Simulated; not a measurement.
# Lu2O8Li6, r2SCAN: a self-consistent calculation at fixed positions

Program: an electronic-structure code (development build), plane waves with its own PAW datasets. The cell is a known structure type with other elements put in, at an estimated volume. It was generated, and needn't be a real material.

## Input

Lengths are in Å, energies in eV and positions fractional. Keys for the starting density, mixing and convergence are left out.

```yaml
crystal:
  lattice:
    - [5.128534, 0.0, 0.0]
    - [0.0, 6.059237, 0.0]
    - [-1.652431, 0.0, 4.837652]
  atoms:
    - { symbol: Lu, position: [0.0, 0.14338, 0.25] }
    - { symbol: Lu, position: [0.0, 0.85662, 0.75] }
    - { symbol: O, position: [0.2214, 0.1021, 0.9964] }
    - { symbol: O, position: [0.7786, 0.1021, 0.5036] }
    - { symbol: O, position: [0.7786, 0.8979, 0.0036] }
    - { symbol: O, position: [0.2214, 0.8979, 0.4964] }
    - { symbol: O, position: [0.7545, 0.3591, 0.0231] }
    - { symbol: O, position: [0.2455, 0.3591, 0.4769] }
    - { symbol: O, position: [0.2455, 0.6409, 0.9769] }
    - { symbol: O, position: [0.7545, 0.6409, 0.5231] }
    - { symbol: Li, position: [0.0, 0.6161, 0.25] }
    - { symbol: Li, position: [0.0, 0.3839, 0.75] }
    - { symbol: Li, position: [0.5, 0.1485, 0.75] }
    - { symbol: Li, position: [0.5, 0.8515, 0.25] }
    - { symbol: Li, position: [0.5, 0.4227, 0.25] }
    - { symbol: Li, position: [0.5, 0.5773, 0.75] }
kpoints:
  mp_grid: { grid: [4, 3, 4], shift: [0.5, 0.5, 0.5] }
magnetization:
  spin_polarized: false
scf:
  occupations: { method: cold, width: 0.0262 }
  lower_state_search: "off"
hamiltonian:
  pseudopotentials: { kind: paw }
  xc: r2scan
basis:
  ecutwfc: 500
```

## Result

- Free energy: -35277.0309 eV per cell, -2204.8144 eV per atom (its zero depends on the PAW datasets)
- Energy extrapolated to zero smearing: -35277.0309 eV per cell
- Valence electrons: 116
- k-points at the start of the run: 16
- Spin: not polarised

Electrons near each atom are the smooth valence density's integral over a sphere (radii in Å: Lu 1.40, O 0.95, Li 1.40). The spheres may overlap, only waves up to 11 Å⁻¹ are summed, and the values aren't ionic charges.

| Atom | Electrons |
|---|---|
| Lu 1 | 24.34 |
| Lu 2 | 24.34 |
| O 3 | 5.73 |
| O 4 | 5.73 |
| O 5 | 5.73 |
| O 6 | 5.73 |
| O 7 | 5.73 |
| O 8 | 5.73 |
| O 9 | 5.73 |
| O 10 | 5.73 |
| Li 11 | 3.26 |
| Li 12 | 3.26 |
| Li 13 | 3.33 |
| Li 14 | 3.33 |
| Li 15 | 3.30 |
| Li 16 | 3.30 |

Long-wave Fourier components of the smooth valence density, as its integral over the cell times exp(-iG·r), in electrons:

| h k l | d, Å | Re | Im |
|---|---|---|---|
| 0 1 0 | 6.059 | 26.2 | 0.00 |
| 1 0 0 | 4.853 | 42.0 | 0.00 |
| 1 1 0 | 3.788 | 24.5 | 0.00 |
| 1 -1 0 | 3.788 | 24.5 | 0.00 |
| 0 1 1 | 3.780 | -28.0 | 0.00 |
| 0 1 -1 | 3.780 | 28.0 | 0.00 |
| 1 1 -1 | 3.432 | 31.2 | 0.00 |
| 1 -1 -1 | 3.432 | -31.2 | 0.00 |
| 0 2 0 | 3.030 | -4.89 | 0.00 |
| 1 1 1 | 2.673 | -20.8 | 0.00 |
| 1 -1 1 | 2.673 | 20.8 | 0.00 |
| 1 2 0 | 2.570 | -6.91 | 0.00 |
| 1 -2 0 | 2.570 | -6.91 | 0.00 |
| 0 2 1 | 2.568 | -24.9 | 0.00 |

This state isn't known to be the ground state.
